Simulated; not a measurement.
# Co4Tb2B4, PBEsol: a self-consistent calculation at fixed positions

Program: an electronic-structure code (development build), plane waves with its own PAW datasets. The cell is a slab in vacuum. It was generated, and needn't be a real material.

## Input

Lengths are in Å, energies in eV and positions fractional. Keys for the starting density, mixing and convergence are left out.

```yaml
crystal:
  lattice:
    - [5.417465, 0.0, 0.0]
    - [-1.282851, 3.374245, 0.0]
    - [0.0, 0.0, 22.76589517]
  atoms:
    - { symbol: Co, position: [0.58965, 0.284786, 0.40742105] }
    - { symbol: Co, position: [0.853958, 0.393391, 0.55429061] }
    - { symbol: Co, position: [0.717511, 0.844895, 0.48102383] }
    - { symbol: Co, position: [0.979454, 0.941547, 0.62663449] }
    - { symbol: Tb, position: [0.034044, 0.026198, 0.37336551] }
    - { symbol: Tb, position: [0.286397, 0.110008, 0.51924224] }
    - { symbol: B, position: [0.381707, 0.674198, 0.42377072] }
    - { symbol: B, position: [0.635847, 0.797914, 0.5752319] }
    - { symbol: B, position: [0.941453, 0.45116, 0.46250378] }
    - { symbol: B, position: [0.197602, 0.559642, 0.6087743] }
  symmetry: { detect: false, time_reversal: true }
kpoints:
  mp_grid: { grid: [4, 5, 1], shift: [0.5, 0.0, 0.0] }
magnetization:
  spin_polarized: true
scf:
  occupations: { method: methfessel_paxton, width: 0.0535 }
  lower_state_search: "off"
hamiltonian:
  pseudopotentials: { kind: paw }
  xc: pbesol
efield:
  axis: 3
  dipole_correction: true
basis:
  ecutwfc: 420
```

## Result

- Free energy: -40654.5984 eV per cell, -4065.4598 eV per atom (its zero depends on the PAW datasets)
- Energy extrapolated to zero smearing: -40654.5991 eV per cell
- Valence electrons: 118
- k-points at the start of the run: 10
- Spin: collinear
- Total spin moment of the cell: about 1.3 μB

Electrons near each atom are the smooth valence density's integral over a sphere (radii in Å: Co 1.39, Tb 1.40, B 1.15). The spheres may overlap, only waves up to 11 Å⁻¹ are summed, and the values aren't ionic charges. The spin moments are the program's own, from other spheres that don't overlap.

| Atom | Electrons | Spin moment, μB |
|---|---|---|
| Co 1 | 16.85 | 0.14 |
| Co 2 | 17.09 | 0.13 |
| Co 3 | 17.12 | 0.01 |
| Co 4 | 16.60 | 1.04 |
| Tb 5 | 16.76 | -5.79 |
| Tb 6 | 16.79 | 5.95 |
| B 7 | 2.65 | 0.00 |
| B 8 | 2.62 | -0.03 |
| B 9 | 2.73 | 0.00 |
| B 10 | 2.52 | -0.07 |

Long-wave Fourier components of the smooth valence density, as its integral over the cell times exp(-iG·r), in electrons:

| h k l | d, Å | Re | Im |
|---|---|---|---|
| 0 0 1 | 22.766 | -101 | -3.53 |
| 0 0 2 | 11.383 | 59.0 | 4.47 |
| 0 0 3 | 7.589 | -14.2 | -1.90 |
| 0 0 4 | 5.691 | -13.4 | -3.18 |
| 1 0 0 | 5.064 | 19.3 | 17.5 |
| 1 0 1 | 4.943 | -11.7 | -6.10 |
| 1 0 -1 | 4.943 | -12.5 | -26.4 |
| 1 0 2 | 4.627 | -5.86 | -4.49 |
| 1 0 -2 | 4.627 | -2.78 | 29.9 |
| 0 0 5 | 4.553 | 16.3 | 8.88 |
| 1 0 3 | 4.212 | 22.2 | 11.9 |
| 1 0 -3 | 4.212 | 15.0 | -26.4 |
| 0 0 6 | 3.794 | -1.71 | -13.4 |
| 1 0 4 | 3.783 | -26.8 | -14.9 |

This state isn't known to be the ground state. An open f shell has many self-consistent states, and a run often ends in a higher one.
